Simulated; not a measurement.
# Br8Pa2, PBE: a self-consistent calculation at fixed positions

Program: an electronic-structure code (development build), plane waves with its own PAW datasets. The cell is strained, with displaced atoms. It was generated, and needn't be a real material.

## Input

Lengths are in Å, energies in eV and positions fractional. Keys for the starting density, mixing and convergence are left out.

```yaml
crystal:
  lattice:
    - [-4.725112, 4.65994, 4.236711]
    - [4.506693, -4.527516, 3.847639]
    - [4.440781, 4.243185, -4.089858]
  atoms:
    - { symbol: Br, position: [0.340062, 0.793324, 0.544166] }
    - { symbol: Br, position: [0.798644, 0.747782, 0.441129] }
    - { symbol: Br, position: [0.763752, 0.807766, 0.948997] }
    - { symbol: Br, position: [0.812236, 0.353118, 0.054308] }
    - { symbol: Br, position: [0.650113, 0.215055, 0.459587] }
    - { symbol: Br, position: [0.191716, 0.639483, 0.951259] }
    - { symbol: Br, position: [0.245376, 0.183993, 0.063864] }
    - { symbol: Br, position: [0.189266, 0.233261, 0.545297] }
    - { symbol: Pa, position: [0.148432, 0.901835, 0.262758] }
    - { symbol: Pa, position: [0.885678, 0.111597, 0.752248] }
kpoints:
  mp_grid: { grid: [3, 3, 3], shift: [0.5, 0.5, 0.0] }
magnetization:
  spin_polarized: false
scf:
  occupations: { method: fermi_dirac }
  lower_state_search: "off"
hamiltonian:
  pseudopotentials: { kind: paw }
  xc: pbe
basis:
  ecutwfc: 420
```

## Result

- Free energy: -49574.5688 eV per cell, -4957.4569 eV per atom (its zero depends on the PAW datasets)
- Energy extrapolated to zero smearing: -49574.2699 eV per cell
- Valence electrons: 82
- k-points at the start of the run: 14
- Spin: not polarised

Electrons near each atom are the smooth valence density's integral over a sphere (radii in Å: Br 1.40, Pa 1.40). The spheres may overlap, only waves up to 11 Å⁻¹ are summed, and the values aren't ionic charges.

| Atom | Electrons |
|---|---|
| Br 1 | 6.14 |
| Br 2 | 6.16 |
| Br 3 | 6.14 |
| Br 4 | 6.10 |
| Br 5 | 6.10 |
| Br 6 | 6.12 |
| Br 7 | 6.19 |
| Br 8 | 6.21 |
| Pa 9 | 9.75 |
| Pa 10 | 9.68 |

Long-wave Fourier components of the smooth valence density, as its integral over the cell times exp(-iG·r), in electrons:

| h k l | d, Å | Re | Im |
|---|---|---|---|
| 1 -1 0 | 6.503 | 1.65 | -1.21 |
| 1 0 -1 | 6.150 | 15.7 | -0.55 |
| 0 0 1 | 6.109 | -0.92 | -0.94 |
| 1 0 0 | 6.067 | 15.3 | -1.47 |
| 0 1 -1 | 5.887 | -12.2 | 0.22 |
| 0 1 0 | 5.836 | 15.4 | -0.69 |
| 1 -1 -1 | 4.462 | 18.6 | 0.89 |
| 1 -1 1 | 4.443 | -19.0 | 1.76 |
| 1 1 -1 | 4.036 | 1.69 | -0.01 |
| 2 -1 -1 | 3.744 | 0.87 | -1.69 |
| 2 -1 0 | 3.720 | -0.18 | 2.37 |
| 1 -2 1 | 3.568 | -2.25 | -0.61 |
| 1 -2 0 | 3.561 | 3.51 | -0.45 |
| 1 0 -2 | 3.551 | 0.16 | 0.04 |

This state isn't known to be the ground state.
